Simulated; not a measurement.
# Sn2Sb4S8Cl2, r2SCAN: a self-consistent calculation at fixed positions

Program: an electronic-structure code (development build), plane waves with its own PAW datasets. The cell is a known structure type with other elements put in, then strained and with its atoms displaced. It was generated, and needn't be a real material.

## Input

Lengths are in Å, energies in eV and positions fractional. Keys for the starting density, mixing and convergence are left out.

```yaml
crystal:
  lattice:
    - [0.005114, 3.943746, 0.013867]
    - [10.209256, -1.95868, 0.189719]
    - [-4.916186, 1.929192, -10.049175]
  atoms:
    - { symbol: Sn, position: [0.159338, 0.883582, 0.560292] }
    - { symbol: Sn, position: [0.845971, 0.117199, 0.437368] }
    - { symbol: Sb, position: [0.44117, 0.685863, 0.781375] }
    - { symbol: Sb, position: [0.544255, 0.324171, 0.228734] }
    - { symbol: Sb, position: [0.794184, 0.695204, 0.093778] }
    - { symbol: Sb, position: [0.208519, 0.31115, 0.906289] }
    - { symbol: S, position: [0.192412, 0.493921, 0.130151] }
    - { symbol: S, position: [0.815741, 0.50431, 0.873909] }
    - { symbol: S, position: [0.399157, 0.827082, 0.023275] }
    - { symbol: S, position: [0.600042, 0.177057, 0.989092] }
    - { symbol: S, position: [0.050535, 0.852085, 0.789214] }
    - { symbol: S, position: [0.960886, 0.14241, 0.215891] }
    - { symbol: Cl, position: [0.590865, 0.680021, 0.468069] }
    - { symbol: Cl, position: [0.387138, 0.315552, 0.525462] }
    - { symbol: S, position: [0.295863, 0.92025, 0.349562] }
    - { symbol: S, position: [0.71999, 0.085371, 0.648556] }
kpoints:
  mp_grid: { grid: [5, 2, 2], shift: [0.0, 0.0, 0.5] }
magnetization:
  spin_polarized: false
scf:
  occupations: { method: fermi_dirac }
  lower_state_search: "off"
hamiltonian:
  pseudopotentials: { kind: paw }
  xc: r2scan
total_charge: -2
basis:
  ecutwfc: 500
```

## Result

- Free energy: -47478.1628 eV per cell, -2967.3852 eV per atom (its zero depends on the PAW datasets)
- Energy extrapolated to zero smearing: -47478.0863 eV per cell
- Valence electrons: 152
- k-points at the start of the run: 10
- Spin: not polarised

Electrons near each atom are the smooth valence density's integral over a sphere (radii in Å: Sn 1.40, Sb 1.40, S 1.32, Cl 1.28). The spheres may overlap, only waves up to 11 Å⁻¹ are summed, and the values aren't ionic charges.

| Atom | Electrons |
|---|---|
| Sn 1 | 12.24 |
| Sn 2 | 12.27 |
| Sb 3 | 13.05 |
| Sb 4 | 12.98 |
| Sb 5 | 13.02 |
| Sb 6 | 12.99 |
| S 7 | 5.40 |
| S 8 | 5.41 |
| S 9 | 5.36 |
| S 10 | 5.33 |
| S 11 | 5.34 |
| S 12 | 5.30 |
| Cl 13 | 6.27 |
| Cl 14 | 6.28 |
| S 15 | 5.41 |
| S 16 | 5.40 |

Long-wave Fourier components of the smooth valence density, as its integral over the cell times exp(-iG·r), in electrons:

| h k l | d, Å | Re | Im |
|---|---|---|---|
| 0 0 1 | 9.959 | 5.45 | -1.19 |
| 0 1 -1 | 9.090 | -11.4 | 1.05 |
| 0 1 0 | 9.087 | 2.65 | 0.27 |
| 0 1 -2 | 5.568 | -3.56 | 1.04 |
| 0 1 1 | 5.566 | -42.0 | 1.27 |
| 0 2 -1 | 5.107 | -12.9 | 1.72 |
| 0 0 2 | 4.980 | 10.3 | 1.60 |
| 0 2 -2 | 4.545 | -2.48 | -0.15 |
| 0 2 0 | 4.543 | -30.6 | 1.34 |
| 1 0 0 | 3.858 | -8.81 | -1.92 |
| 1 -1 1 | 3.850 | -7.32 | -1.90 |
| 1 -1 0 | 3.723 | 12.9 | 0.81 |
| 1 0 1 | 3.712 | 13.0 | 1.02 |
| 0 1 -3 | 3.712 | -20.1 | -0.93 |

This state isn't known to be the ground state.
